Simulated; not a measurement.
# Ba2Cr2S4, LDA +U: a self-consistent calculation at fixed positions

Program: an electronic-structure code (development build), plane waves with its own PAW datasets. The cell matches entry 4321901 of the Crystallography Open Database, at 1.042 times its volume per atom.

## Input

Lengths are in Å, energies in eV and positions fractional. Keys for the starting density, mixing and convergence are left out.

```yaml
crystal:
  lattice:
    - [4.31957, 0.0, 0.0]
    - [0.0, 4.860758, 0.0]
    - [0.0, 0.0, 9.573597]
  atoms:
    - { symbol: Ba, position: [0.25, 0.75, 0.32245] }
    - { symbol: Ba, position: [0.75, 0.25, 0.67755] }
    - { symbol: Cr, position: [0.75, 0.25, 0.0906], spin: 3, spin_axis: [0.0, 0.0, 1.0] }
    - { symbol: Cr, position: [0.25, 0.75, 0.9094], spin: -3, spin_axis: [0.0, 0.0, 1.0] }
    - { symbol: S, position: [0.75, 0.75, 0.0557] }
    - { symbol: S, position: [0.25, 0.25, 0.9443] }
    - { symbol: S, position: [0.75, 0.25, 0.3473] }
    - { symbol: S, position: [0.25, 0.75, 0.6527] }
kpoints:
  mp_grid: { grid: [4, 4, 2], shift: [0.5, 0.5, 0.0] }
magnetization:
  noncollinear: true
  spin_orbit: false
scf:
  occupations: { method: cold, width: 0.2584 }
hamiltonian:
  pseudopotentials: { kind: paw }
  xc: lda
  hubbard:
    projectors: all-electron-ortho-atomic
    sites: [{ species: Cr, l: d, u: 5.61, j: 0.93 }]
basis:
  ecutwfc: 420
```

## Result

- Free energy: -21689.2026 eV per cell, -2711.1503 eV per atom (its zero depends on the PAW datasets)
- Energy extrapolated to zero smearing: -21689.2026 eV per cell
- Valence electrons: 72
- k-points at the start of the run: 8
- Spin: spinor wavefunctions
- Total spin moment of the cell: about (0.0, 0.0, 0.0) μB

Electrons near each atom are the smooth valence density's integral over a sphere (radii in Å: Ba 1.40, Cr 1.40, S 1.32). The spheres may overlap, only waves up to 11 Å⁻¹ are summed, and the values aren't ionic charges. The spin moments are the program's own, under a smooth weight round each atom that overlaps its neighbours', so an atom can show some of a neighbour's spin and they needn't add up to the total.

| Atom | Electrons | Spin moment (x, y, z), μB |
|---|---|---|
| Ba 1 | 7.33 | 0.00, 0.00, 0.00 |
| Ba 2 | 7.33 | 0.00, 0.00, 0.00 |
| Cr 3 | 13.10 | 0.00, 0.00, 3.30 |
| Cr 4 | 13.10 | 0.00, 0.00, -3.30 |
| S 5 | 5.42 | 0.00, 0.00, -0.01 |
| S 6 | 5.42 | 0.00, 0.00, 0.01 |
| S 7 | 5.31 | 0.00, 0.00, 0.01 |
| S 8 | 5.31 | 0.00, 0.00, -0.01 |

Eigenvalues of the Hubbard occupation matrices (spin and orbital together):

- Cr 3 3d: 0.04 0.05 0.06 0.06 0.21 0.38 0.98 0.98 0.99 0.99
- Cr 4 3d: 0.04 0.05 0.06 0.06 0.21 0.38 0.98 0.98 0.99 0.99

Long-wave Fourier components of the smooth valence density, as its integral over the cell times exp(-iG·r), in electrons:

| h k l | d, Å | Re | Im |
|---|---|---|---|
| 0 0 1 | 9.574 | 18.7 | 0.00 |
| 0 0 2 | 4.787 | 5.81 | 0.00 |
| 0 1 1 | 4.334 | -6.04 | 0.00 |
| 0 1 -1 | 4.334 | 6.04 | 0.00 |
| 1 0 1 | 3.937 | 11.4 | 0.00 |
| 1 0 -1 | 3.937 | -11.4 | 0.00 |
| 0 1 2 | 3.411 | -14.6 | 0.00 |
| 0 1 -2 | 3.411 | 14.6 | 0.00 |
| 1 1 0 | 3.229 | 27.3 | 0.00 |
| 1 -1 0 | 3.229 | -27.3 | 0.00 |
| 1 0 2 | 3.207 | 22.0 | 0.00 |
| 1 0 -2 | 3.207 | -22.0 | 0.00 |
| 0 0 3 | 3.191 | 13.5 | 0.00 |
| 1 1 1 | 3.059 | 4.48 | 0.00 |

This state isn't known to be the ground state.
